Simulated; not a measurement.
# Ge4Yb8, PBE: a self-consistent calculation at fixed positions

Program: an electronic-structure code (development build), plane waves with its own PAW datasets. The cell matches entry 1531858 of the Crystallography Open Database, at 1.024 times its volume per atom.

## Input

Lengths are in Å, energies in eV and positions fractional. Keys for the starting density, mixing and convergence are left out.

```yaml
crystal:
  lattice:
    - [7.628042, 0.0, 0.0]
    - [0.0, 4.860898, 0.0]
    - [0.0, 0.0, 9.094779]
  atoms:
    - { symbol: Ge, position: [0.2527, 0.25, 0.394] }
    - { symbol: Ge, position: [0.2473, 0.75, 0.894] }
    - { symbol: Ge, position: [0.7527, 0.25, 0.106] }
    - { symbol: Ge, position: [0.7473, 0.75, 0.606] }
    - { symbol: Yb, position: [0.02094, 0.25, 0.68091] }
    - { symbol: Yb, position: [0.47906, 0.75, 0.18091] }
    - { symbol: Yb, position: [0.52094, 0.25, 0.81909] }
    - { symbol: Yb, position: [0.97906, 0.75, 0.31909] }
    - { symbol: Yb, position: [0.15515, 0.25, 0.07414] }
    - { symbol: Yb, position: [0.34485, 0.75, 0.57414] }
    - { symbol: Yb, position: [0.65515, 0.25, 0.42586] }
    - { symbol: Yb, position: [0.84485, 0.75, 0.92586] }
kpoints:
  mp_grid: { grid: [3, 4, 2], shift: [0.0, 0.0, 0.0] }
magnetization:
  spin_polarized: false
scf:
  occupations: { method: fermi_dirac }
  lower_state_search: "off"
hamiltonian:
  pseudopotentials: { kind: paw }
  xc: pbe
basis:
  ecutwfc: 420
```

## Result

- Free energy: -127547.2918 eV per cell, -10628.9410 eV per atom (its zero depends on the PAW datasets)
- Energy extrapolated to zero smearing: -127546.9763 eV per cell
- Valence electrons: 248
- k-points at the start of the run: 12
- Spin: not polarised

Electrons near each atom are the smooth valence density's integral over a sphere (radii in Å: Ge 1.40, Yb 1.40). The spheres may overlap, only waves up to 11 Å⁻¹ are summed, and the values aren't ionic charges.

| Atom | Electrons |
|---|---|
| Ge 1 | 12.89 |
| Ge 2 | 12.89 |
| Ge 3 | 12.89 |
| Ge 4 | 12.89 |
| Yb 5 | 21.98 |
| Yb 6 | 21.98 |
| Yb 7 | 21.98 |
| Yb 8 | 21.98 |
| Yb 9 | 22.05 |
| Yb 10 | 22.05 |
| Yb 11 | 22.05 |
| Yb 12 | 22.05 |

Long-wave Fourier components of the smooth valence density, as its integral over the cell times exp(-iG·r), in electrons:

| h k l | d, Å | Re | Im |
|---|---|---|---|
| 1 0 1 | 5.845 | 7.90 | 0.00 |
| 1 0 -1 | 5.845 | 7.90 | 0.00 |
| 0 0 2 | 4.547 | 7.30 | 0.00 |
| 0 1 1 | 4.287 | 6.99 | 0.00 |
| 0 1 -1 | 4.287 | -6.99 | 0.00 |
| 1 0 2 | 3.906 | -13.9 | 0.00 |
| 1 0 -2 | 3.906 | 13.9 | 0.00 |
| 2 0 0 | 3.814 | 0.08 | 0.00 |
| 1 1 1 | 3.737 | -15.9 | 0.00 |
| 1 1 -1 | 3.737 | -15.9 | 0.00 |
| 1 -1 1 | 3.737 | 15.9 | 0.00 |
| 1 -1 -1 | 3.737 | 15.9 | 0.00 |
| 2 0 1 | 3.517 | -12.1 | 0.00 |
| 2 0 -1 | 3.517 | 12.1 | 0.00 |

This state isn't known to be the ground state.
